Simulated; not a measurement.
# Cu2F4, r2SCAN +U: a self-consistent calculation at fixed positions

Program: an electronic-structure code (development build), plane waves with its own PAW datasets. The cell is a known structure type with other elements put in, at an estimated volume. It was generated, and needn't be a real material.

## Input

Lengths are in Å, energies in eV and positions fractional. Keys for the starting density, mixing and convergence are left out.

```yaml
crystal:
  lattice:
    - [4.80028738, 0.0, 0.0]
    - [0.0, 4.80028738, 0.0]
    - [0.0, 0.0, 3.15547696]
  atoms:
    - { symbol: Cu, position: [0.0, 0.0, 0.0], spin: 1.0 }
    - { symbol: Cu, position: [0.5, 0.5, 0.5], spin: -1.0 }
    - { symbol: F, position: [0.304, 0.304, 0.0] }
    - { symbol: F, position: [0.696, 0.696, 0.0] }
    - { symbol: F, position: [0.804, 0.196, 0.5] }
    - { symbol: F, position: [0.196, 0.804, 0.5] }
kpoints:
  mp_grid: { grid: [4, 4, 6], shift: [0.0, 0.0, 0.5] }
magnetization:
  spin_polarized: true
scf:
  occupations: { method: gaussian, width: 0.0677 }
hamiltonian:
  pseudopotentials: { kind: paw }
  xc: r2scan
  hubbard:
    projectors: all-electron-ortho-atomic
    sites: [{ species: Cu, l: d, u_eff: 5.17 }]
basis:
  ecutwfc: 500
```

## Result

- Free energy: -16499.2041 eV per cell, -2749.8674 eV per atom (its zero depends on the PAW datasets)
- Energy extrapolated to zero smearing: -16499.2041 eV per cell
- Valence electrons: 66
- k-points at the start of the run: 21
- Spin: collinear
- Total spin moment of the cell: about 0.0 μB

Electrons near each atom are the smooth valence density's integral over a sphere (radii in Å: Cu 1.40, F 0.96). The spheres may overlap, only waves up to 11 Å⁻¹ are summed, and the values aren't ionic charges. The spin moments are the program's own, from other spheres that don't overlap.

| Atom | Electrons | Spin moment, μB |
|---|---|---|
| Cu 1 | 18.33 | 0.87 |
| Cu 2 | 18.33 | -0.87 |
| F 3 | 6.76 | 0.02 |
| F 4 | 6.76 | 0.02 |
| F 5 | 6.76 | -0.02 |
| F 6 | 6.76 | -0.02 |

Long-wave Fourier components of the smooth valence density, as its integral over the cell times exp(-iG·r), in electrons:

| h k l | d, Å | Re | Im |
|---|---|---|---|
| 1 1 0 | 3.394 | 32.5 | 0.00 |
| 1 -1 0 | 3.394 | 32.5 | 0.00 |
| 0 1 1 | 2.637 | 20.2 | 0.00 |
| 0 1 -1 | 2.637 | 20.2 | 0.00 |
| 1 0 1 | 2.637 | 20.2 | 0.00 |
| 1 0 -1 | 2.637 | 20.2 | 0.00 |
| 0 2 0 | 2.400 | 11.0 | 0.00 |
| 2 0 0 | 2.400 | 11.0 | 0.00 |
| 1 1 1 | 2.311 | -16.3 | 0.00 |
| 1 1 -1 | 2.311 | -16.3 | 0.00 |
| 1 -1 1 | 2.311 | 16.3 | 0.00 |
| 1 -1 -1 | 2.311 | 16.3 | 0.00 |
| 1 2 0 | 2.147 | 10.3 | 0.00 |
| 1 -2 0 | 2.147 | -10.3 | 0.00 |

This state isn't known to be the ground state.
